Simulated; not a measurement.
# Os2O, a composed functional: a self-consistent calculation at fixed positions

Program: an electronic-structure code (development build), plane waves with its own PAW datasets. The cell is a known structure type with other elements put in, at an estimated volume. It was generated, and needn't be a real material.

## Input

Lengths are in Å, energies in eV and positions fractional. Keys for the starting density, mixing and convergence are left out.

```yaml
crystal:
  lattice:
    - [0.0, 2.451685, 2.451685]
    - [2.451685, 0.0, 2.451685]
    - [2.451685, 2.451685, 0.0]
  atoms:
    - { symbol: Os, position: [0.25, 0.25, 0.25] }
    - { symbol: Os, position: [0.75, 0.75, 0.75] }
    - { symbol: O, position: [0.0, 0.0, 0.0] }
kpoints:
  mp_grid: { grid: [4, 4, 4], shift: [0, 0, 0] }
magnetization:
  spin_polarized: false
scf:
  occupations: { method: fermi_dirac }
hamiltonian:
  pseudopotentials: { kind: paw }
  xc:
    exchange: pbe
    correlation: pbe
    exx: { coeff: 0.22, omega: 0.247 }
basis:
  ecutwfc: 420
```

## Result

The hybrid ran on the mesh above. Its free energy and density were then corrected to a 6×6×6 mesh, by adding the change that a PBE run showed between the two meshes.

- Free energy: -23327.6226 eV per cell, -7775.8742 eV per atom (its zero depends on the PAW datasets)
- Valence electrons: 38
- k-points at the start of the run: 8
- Spin: not polarised

Electrons near each atom are the smooth valence density's integral over a sphere (radii in Å: Os 1.40, O 0.95). The spheres may overlap, only waves up to 11 Å⁻¹ are summed, and the values aren't ionic charges.

| Atom | Electrons |
|---|---|
| Os 1 | 15.98 |
| Os 2 | 15.98 |
| O 3 | 5.97 |

Long-wave Fourier components of the smooth valence density, as its integral over the cell times exp(-iG·r), in electrons:

| h k l | d, Å | Re | Im |
|---|---|---|---|
| 0 0 1 | 2.831 | 4.04 | 0.00 |
| 0 1 0 | 2.831 | 4.04 | 0.00 |
| 1 0 0 | 2.831 | 4.04 | 0.00 |
| 1 1 1 | 2.831 | 4.04 | 0.00 |
| 0 1 1 | 2.452 | -10.6 | 0.00 |
| 1 0 1 | 2.452 | -10.6 | 0.00 |
| 1 1 0 | 2.452 | -10.6 | 0.00 |
| 0 1 -1 | 1.734 | 10.0 | 0.00 |
| 1 0 -1 | 1.734 | 10.0 | 0.00 |
| 1 1 2 | 1.734 | 10.0 | 0.00 |
| 1 2 1 | 1.734 | 10.0 | 0.00 |
| 1 -1 0 | 1.734 | 10.0 | 0.00 |
| 2 1 1 | 1.734 | 10.0 | 0.00 |
| 0 1 2 | 1.478 | 1.79 | 0.00 |

This state isn't known to be the ground state.
